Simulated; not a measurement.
# Bi4K4Na4, r2SCAN: a self-consistent calculation at fixed positions

Program: an electronic-structure code (development build), plane waves with its own PAW datasets. The cell is a known structure type with other elements put in, at an estimated volume, with no exact symmetry. It was generated, and needn't be a real material.

## Input

Lengths are in Å, energies in eV and positions fractional. Keys for the starting density, mixing and convergence are left out.

```yaml
crystal:
  lattice:
    - [8.42468095, -0.02469675, 0.02269063]
    - [-0.01488027, 5.13001784, -0.02333913]
    - [0.0246715, -0.04211852, 9.22011248]
  atoms:
    - { symbol: Bi, position: [0.315211, 0.282243, 0.881214] }
    - { symbol: Bi, position: [0.230648, 0.85387, 0.399814] }
    - { symbol: Bi, position: [0.766848, 0.247692, 0.632629] }
    - { symbol: Bi, position: [0.697984, 0.750483, 0.08522] }
    - { symbol: K, position: [0.024296, 0.222686, 0.179458] }
    - { symbol: K, position: [0.483802, 0.748138, 0.660679] }
    - { symbol: K, position: [0.513709, 0.229856, 0.319351] }
    - { symbol: K, position: [0.037629, 0.717893, 0.808217] }
    - { symbol: Na, position: [0.118651, 0.25419, 0.567645] }
    - { symbol: Na, position: [0.369081, 0.764585, 0.124269] }
    - { symbol: Na, position: [0.652267, 0.258089, 0.929366] }
    - { symbol: Na, position: [0.862008, 0.762295, 0.41739] }
kpoints:
  mp_grid: { grid: [2, 4, 2], shift: [0.0, 0.0, 0.5] }
magnetization:
  spin_polarized: false
scf:
  occupations: { method: fermi_dirac }
  lower_state_search: "off"
hamiltonian:
  pseudopotentials: { kind: paw }
  xc: r2scan
basis:
  ecutwfc: 500
```

## Result

- Free energy: -61771.4363 eV per cell, -5147.6197 eV per atom (its zero depends on the PAW datasets)
- Energy extrapolated to zero smearing: -61771.2318 eV per cell
- Valence electrons: 132
- k-points at the start of the run: 8
- Spin: not polarised

Electrons near each atom are the smooth valence density's integral over a sphere (radii in Å: Bi 1.40, K 1.40, Na 1.40). The spheres may overlap, only waves up to 11 Å⁻¹ are summed, and the values aren't ionic charges.

| Atom | Electrons |
|---|---|
| Bi 1 | 12.90 |
| Bi 2 | 13.02 |
| Bi 3 | 12.91 |
| Bi 4 | 12.93 |
| K 5 | 7.85 |
| K 6 | 7.87 |
| K 7 | 7.87 |
| K 8 | 7.85 |
| Na 9 | 8.37 |
| Na 10 | 8.39 |
| Na 11 | 8.42 |
| Na 12 | 8.26 |

Long-wave Fourier components of the smooth valence density, as its integral over the cell times exp(-iG·r), in electrons:

| h k l | d, Å | Re | Im |
|---|---|---|---|
| 0 0 1 | 9.220 | -1.25 | 1.18 |
| 1 0 0 | 8.425 | -6.02 | -1.40 |
| 1 0 1 | 6.236 | -17.4 | 5.06 |
| 1 0 -1 | 6.203 | -12.1 | 2.99 |
| 0 1 0 | 5.130 | 6.42 | -2.14 |
| 0 0 2 | 4.610 | 6.02 | -1.63 |
| 0 1 -1 | 4.500 | -26.2 | 9.03 |
| 0 1 1 | 4.465 | 10.7 | -9.97 |
| 1 -1 0 | 4.393 | -1.19 | -3.51 |
| 1 1 0 | 4.370 | 2.65 | -5.42 |
| 2 0 0 | 4.212 | -15.9 | -3.32 |
| 1 0 2 | 4.053 | 18.8 | 5.56 |
| 1 0 -2 | 4.035 | -18.8 | 3.90 |
| 1 -1 1 | 3.982 | 8.77 | -0.30 |

This state isn't known to be the ground state.
